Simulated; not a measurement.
# O2Na2H2, PBE: a self-consistent calculation at fixed positions

Program: an electronic-structure code (development build), plane waves with its own PAW datasets. The cell is strained, with displaced atoms. It was generated, and needn't be a real material.

## Input

Lengths are in Å, energies in eV and positions fractional. Keys for the starting density, mixing and convergence are left out.

```yaml
crystal:
  lattice:
    - [3.383019, -0.014389, -0.084644]
    - [-0.014364, 3.34974, 0.01036]
    - [1.214428, 0.011487, 5.530909]
  atoms:
    - { symbol: O, position: [0.924198, 0.255738, 0.232385] }
    - { symbol: O, position: [0.064959, 0.752501, 0.771091] }
    - { symbol: Na, position: [0.495146, 0.24253, 0.827214] }
    - { symbol: Na, position: [0.508281, 0.756174, 0.175553] }
    - { symbol: H, position: [0.658419, 0.251051, 0.383542] }
    - { symbol: H, position: [0.325204, 0.747081, 0.612129] }
kpoints:
  mp_grid: { grid: [5, 5, 3], shift: [0.0, 0.5, 0.0] }
magnetization:
  spin_polarized: false
scf:
  occupations: { method: fermi_dirac }
  lower_state_search: "off"
hamiltonian:
  pseudopotentials: { kind: paw }
  xc: pbe
basis:
  ecutwfc: 420
```

## Result

- Free energy: -4140.2409 eV per cell, -690.0401 eV per atom (its zero depends on the PAW datasets)
- Energy extrapolated to zero smearing: -4140.2409 eV per cell
- Valence electrons: 32
- k-points at the start of the run: 38
- Spin: not polarised

Electrons near each atom are the smooth valence density's integral over a sphere (radii in Å: O 0.95, Na 1.40, H 0.66). The spheres may overlap, only waves up to 11 Å⁻¹ are summed, and the values aren't ionic charges.

| Atom | Electrons |
|---|---|
| O 1 | 5.66 |
| O 2 | 5.65 |
| Na 3 | 8.44 |
| Na 4 | 8.46 |
| H 5 | 0.79 |
| H 6 | 0.76 |

Long-wave Fourier components of the smooth valence density, as its integral over the cell times exp(-iG·r), in electrons:

| h k l | d, Å | Re | Im |
|---|---|---|---|
| 0 0 1 | 5.559 | 7.50 | -0.09 |
| 0 1 0 | 3.350 | 0.48 | 0.00 |
| 1 0 0 | 3.322 | -5.46 | 0.43 |
| 1 0 1 | 3.125 | 0.32 | 0.29 |
| 0 1 1 | 2.877 | 2.50 | 0.25 |
| 0 1 -1 | 2.862 | -2.00 | -0.28 |
| 0 0 2 | 2.780 | -15.9 | 0.32 |
| 1 0 -1 | 2.640 | -9.16 | -0.11 |
| 1 -1 0 | 2.370 | -4.00 | -0.23 |
| 1 0 2 | 2.365 | 1.00 | -0.34 |
| 1 1 0 | 2.348 | 2.82 | 0.06 |
| 1 -1 1 | 2.292 | 16.4 | 0.06 |
| 1 1 1 | 2.279 | -16.9 | 0.15 |
| 0 1 2 | 2.145 | 8.10 | -0.03 |

This state isn't known to be the ground state.
